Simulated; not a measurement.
# S2NaLu, revPBE with spin-orbit coupling: a self-consistent calculation at fixed positions

Program: an electronic-structure code (development build), plane waves with its own PAW datasets. The cell is a known structure type with other elements put in, at an estimated volume. It was generated, and needn't be a real material.

## Input

Lengths are in Å, energies in eV and positions fractional. Keys for the starting density, mixing and convergence are left out.

```yaml
crystal:
  lattice:
    - [3.67765, 0.0, 0.0]
    - [-1.838825, 3.184939, 0.0]
    - [-1.838825, 1.061646, 6.834907]
  atoms:
    - { symbol: S, position: [0.264, 0.736, 0.792] }
    - { symbol: S, position: [0.736, 0.264, 0.208] }
    - { symbol: Na, position: [0.5, 0.5, 0.5] }
    - { symbol: Lu, position: [0.0, 0.0, 0.0] }
kpoints:
  mp_grid: { grid: [6, 6, 3], shift: [0.5, 0.5, 0.5] }
magnetization:
  noncollinear: true
  spin_orbit: true
scf:
  occupations: { method: gaussian, width: 0.0152 }
hamiltonian:
  pseudopotentials: { kind: paw_fr }
  xc: revpbe
basis:
  ecutwfc: 420
```

## Result

- Free energy: -18062.4935 eV per cell, -4515.6234 eV per atom (its zero depends on the PAW datasets)
- Energy extrapolated to zero smearing: -18062.4935 eV per cell
- Valence electrons: 46
- k-points at the start of the run: 33
- Spin: spinor wavefunctions, with every site's spin moment under 0.01 μB

Electrons near each atom are the smooth valence density's integral over a sphere (radii in Å: S 1.32, Na 1.40, Lu 1.40). The spheres may overlap, only waves up to 11 Å⁻¹ are summed, and the values aren't ionic charges.

| Atom | Electrons |
|---|---|
| S 1 | 5.57 |
| S 2 | 5.57 |
| Na 3 | 8.25 |
| Lu 4 | 23.15 |

Long-wave Fourier components of the smooth valence density, as its integral over the cell times exp(-iG·r), in electrons:

| h k l | d, Å | Re | Im |
|---|---|---|---|
| 0 0 1 | 6.835 | 17.3 | 0.00 |
| 0 0 2 | 3.417 | 19.7 | 0.00 |
| 1 0 0 | 3.147 | 10.4 | 0.00 |
| 0 1 0 | 3.147 | 10.4 | 0.00 |
| 1 -1 -1 | 3.147 | 10.4 | 0.00 |
| 1 0 -1 | 3.042 | 18.6 | 0.00 |
| 0 1 1 | 3.042 | 18.6 | 0.00 |
| 1 -1 0 | 3.042 | 18.6 | 0.00 |
| 1 0 1 | 2.705 | 26.7 | 0.00 |
| 0 1 -1 | 2.705 | 26.7 | 0.00 |
| 1 -1 -2 | 2.705 | 26.7 | 0.00 |
| 1 0 -2 | 2.515 | 7.58 | 0.00 |
| 1 -1 1 | 2.515 | 7.58 | 0.00 |
| 0 1 2 | 2.515 | 7.58 | 0.00 |

This state isn't known to be the ground state.
